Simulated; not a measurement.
# Cl6Rb2Hf, PBE: a self-consistent calculation at fixed positions

Program: an electronic-structure code (development build), plane waves with its own PAW datasets. The cell is a known structure type with other elements put in, then strained and with its atoms displaced. It was generated, and needn't be a real material.

## Input

Lengths are in Å, energies in eV and positions fractional. Keys for the starting density, mixing and convergence are left out.

```yaml
crystal:
  lattice:
    - [0.129938, 5.414815, 5.20723]
    - [5.384623, 0.070655, 5.266513]
    - [5.425731, 5.515206, 0.029547]
  atoms:
    - { symbol: Cl, position: [0.754773, 0.279337, 0.247418] }
    - { symbol: Cl, position: [0.292553, 0.745473, 0.217344] }
    - { symbol: Cl, position: [0.291435, 0.810021, 0.712071] }
    - { symbol: Cl, position: [0.734574, 0.205365, 0.754994] }
    - { symbol: Cl, position: [0.292751, 0.22785, 0.700847] }
    - { symbol: Cl, position: [0.696942, 0.758103, 0.256397] }
    - { symbol: Rb, position: [0.274851, 0.220288, 0.258237] }
    - { symbol: Rb, position: [0.719055, 0.72755, 0.78721] }
    - { symbol: Hf, position: [0.988709, 0.979461, 0.046692] }
kpoints:
  mp_grid: { grid: [3, 3, 3], shift: [0.0, 0.0, 0.5] }
magnetization:
  spin_polarized: false
scf:
  occupations: { method: methfessel_paxton, width: 0.2172 }
  lower_state_search: "off"
hamiltonian:
  pseudopotentials: { kind: paw }
  xc: pbe
basis:
  ecutwfc: 420
```

## Result

- Free energy: -28747.5066 eV per cell, -3194.1674 eV per atom (its zero depends on the PAW datasets)
- Energy extrapolated to zero smearing: -28747.5066 eV per cell
- Valence electrons: 86
- k-points at the start of the run: 14
- Spin: not polarised

Electrons near each atom are the smooth valence density's integral over a sphere (radii in Å: Cl 1.28, Rb 1.40, Hf 1.40). The spheres may overlap, only waves up to 11 Å⁻¹ are summed, and the values aren't ionic charges.

| Atom | Electrons |
|---|---|
| Cl 1 | 6.14 |
| Cl 2 | 6.17 |
| Cl 3 | 6.16 |
| Cl 4 | 6.13 |
| Cl 5 | 6.14 |
| Cl 6 | 6.14 |
| Rb 7 | 7.43 |
| Rb 8 | 7.44 |
| Hf 9 | 23.37 |

Long-wave Fourier components of the smooth valence density, as its integral over the cell times exp(-iG·r), in electrons:

| h k l | d, Å | Re | Im |
|---|---|---|---|
| 1 1 1 | 6.240 | 22.2 | -2.79 |
| 0 0 1 | 6.192 | 21.2 | -6.75 |
| 0 1 0 | 6.135 | 26.7 | 2.79 |
| 1 0 0 | 6.042 | 13.1 | 1.75 |
| 1 0 1 | 5.428 | 19.6 | -1.55 |
| 0 1 1 | 5.338 | 19.2 | 2.58 |
| 1 1 0 | 5.221 | 18.4 | -2.70 |
| 1 1 2 | 3.868 | 19.3 | -6.13 |
| 0 1 -1 | 3.774 | 18.1 | 7.93 |
| 1 2 1 | 3.765 | 21.7 | 8.11 |
| 2 1 1 | 3.752 | 20.6 | -6.36 |
| 1 -1 0 | 3.747 | 20.1 | -1.76 |
| 1 0 -1 | 3.701 | 19.8 | 10.3 |
| 1 0 2 | 3.285 | 14.1 | -9.19 |

This state isn't known to be the ground state.
